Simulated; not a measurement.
# Hg2, HSE06: a self-consistent calculation at fixed positions

Program: an electronic-structure code (development build), plane waves with its own PAW datasets. The cell is a known structure type with other elements put in, at an estimated volume. It was generated, and needn't be a real material.

## Input

Lengths are in Å, energies in eV and positions fractional. Keys for the starting density, mixing and convergence are left out.

```yaml
crystal:
  lattice:
    - [1.795481, 3.109865, 0.0]
    - [-1.795481, 3.109865, 0.0]
    - [0.0, 0.0, 5.654502]
  atoms:
    - { symbol: Hg, position: [0.33333, 0.33334, 0.25] }
    - { symbol: Hg, position: [0.66666, 0.66667, 0.75] }
kpoints:
  mp_grid: { grid: [4, 4, 2], shift: [0, 0, 0] }
magnetization:
  spin_polarized: false
scf:
  occupations: { method: fermi_dirac }
hamiltonian:
  pseudopotentials: { kind: paw }
  xc: hse06
basis:
  ecutwfc: 420
```

## Result

The hybrid ran on the mesh above. Its free energy and density were then corrected to a 6×6×3 mesh, by adding the change that a PBE run showed between the two meshes.

- Free energy: -27633.3218 eV per cell, -13816.6609 eV per atom (its zero depends on the PAW datasets)
- Valence electrons: 40
- k-points at the start of the run: 8
- Spin: not polarised

Electrons near each atom are the smooth valence density's integral over a sphere (radii in Å: Hg 1.40). The spheres may overlap, only waves up to 11 Å⁻¹ are summed, and the values aren't ionic charges.

| Atom | Electrons |
|---|---|
| Hg 1 | 18.49 |
| Hg 2 | 18.49 |

Long-wave Fourier components of the smooth valence density, as its integral over the cell times exp(-iG·r), in electrons:

| h k l | d, Å | Re | Im |
|---|---|---|---|
| 0 1 0 | 3.110 | -12.9 | 0.00 |
| 1 0 0 | 3.110 | -12.9 | 0.00 |
| 1 1 0 | 3.110 | -12.9 | 0.00 |
| 0 0 2 | 2.827 | -23.8 | 0.00 |
| 0 1 1 | 2.725 | -20.0 | 0.00 |
| 0 1 -1 | 2.725 | 20.0 | 0.00 |
| 1 0 1 | 2.725 | -20.0 | 0.00 |
| 1 0 -1 | 2.725 | 20.0 | 0.00 |
| 1 1 1 | 2.725 | 20.0 | 0.00 |
| 1 1 -1 | 2.725 | -20.0 | 0.00 |
| 0 1 2 | 2.092 | 8.38 | 0.00 |
| 0 1 -2 | 2.092 | 8.38 | 0.00 |
| 1 0 2 | 2.092 | 8.38 | 0.00 |
| 1 0 -2 | 2.092 | 8.38 | 0.00 |

This state isn't known to be the ground state.
